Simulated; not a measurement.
# Sr2Fe2O4, a composed functional: a self-consistent calculation at fixed positions

Program: an electronic-structure code (development build), plane waves with its own PAW datasets. The cell is strained, with displaced atoms. It was generated, and needn't be a real material.

## Input

Lengths are in Å, energies in eV and positions fractional. Keys for the starting density, mixing and convergence are left out.

```yaml
crystal:
  lattice:
    - [4.08474, -0.010857, 0.043415]
    - [0.026942, 4.075726, 3.572322]
    - [0.048656, -3.975013, 3.456646]
  atoms:
    - { symbol: Sr, position: [0.506375, 0.493194, 0.986333] }
    - { symbol: Sr, position: [0.497696, 0.98407, 0.500423] }
    - { symbol: Fe, position: [0.984937, 0.994087, 0.979139] }
    - { symbol: Fe, position: [0.010393, 0.493825, 0.510324] }
    - { symbol: O, position: [0.501943, 0.998769, 0.012814] }
    - { symbol: O, position: [0.499974, 0.511758, 0.491312] }
    - { symbol: O, position: [0.005475, 0.750381, 0.248688] }
    - { symbol: O, position: [0.998422, 0.250247, 0.745223] }
kpoints:
  mp_grid: { grid: [5, 4, 4], shift: [0.0, 0.5, 0.5] }
magnetization:
  spin_polarized: false
scf:
  occupations: { method: fermi_dirac, width: 0.0197 }
  lower_state_search: "off"
hamiltonian:
  pseudopotentials: { kind: paw }
  xc: { exchange: { b88: 0.85, rpw86: 0.15 }, correlation: pbe }
basis:
  ecutwfc: 420
```

## Result

- Free energy: -18383.1917 eV per cell, -2297.8990 eV per atom (its zero depends on the PAW datasets)
- Energy extrapolated to zero smearing: -18383.1820 eV per cell
- Valence electrons: 76
- k-points at the start of the run: 40
- Spin: not polarised

Electrons near each atom are the smooth valence density's integral over a sphere (radii in Å: Sr 1.40, Fe 1.40, O 0.95). The spheres may overlap, only waves up to 11 Å⁻¹ are summed, and the values aren't ionic charges.

| Atom | Electrons |
|---|---|
| Sr 1 | 8.07 |
| Sr 2 | 8.08 |
| Fe 3 | 15.70 |
| Fe 4 | 15.75 |
| O 5 | 5.60 |
| O 6 | 5.61 |
| O 7 | 5.58 |
| O 8 | 5.64 |

Long-wave Fourier components of the smooth valence density, as its integral over the cell times exp(-iG·r), in electrons:

| h k l | d, Å | Re | Im |
|---|---|---|---|
| 0 1 0 | 5.370 | 0.00 | 0.92 |
| 0 0 1 | 5.219 | -0.25 | 2.62 |
| 1 0 0 | 4.084 | 13.4 | 0.48 |
| 0 1 -1 | 4.024 | 13.4 | -0.23 |
| 0 1 1 | 3.513 | 32.9 | 0.19 |
| 1 1 0 | 3.271 | 0.13 | 1.00 |
| 1 0 1 | 3.248 | -0.49 | 4.74 |
| 1 -1 0 | 3.231 | -0.17 | 2.35 |
| 1 0 -1 | 3.186 | 0.15 | -0.30 |
| 1 -1 1 | 2.875 | 13.3 | -0.36 |
| 1 1 -1 | 2.858 | 13.6 | 1.11 |
| 1 1 1 | 2.692 | 28.8 | 3.08 |
| 0 2 0 | 2.685 | 29.0 | 2.24 |
| 1 -1 -1 | 2.635 | 28.6 | -2.73 |

This state isn't known to be the ground state.
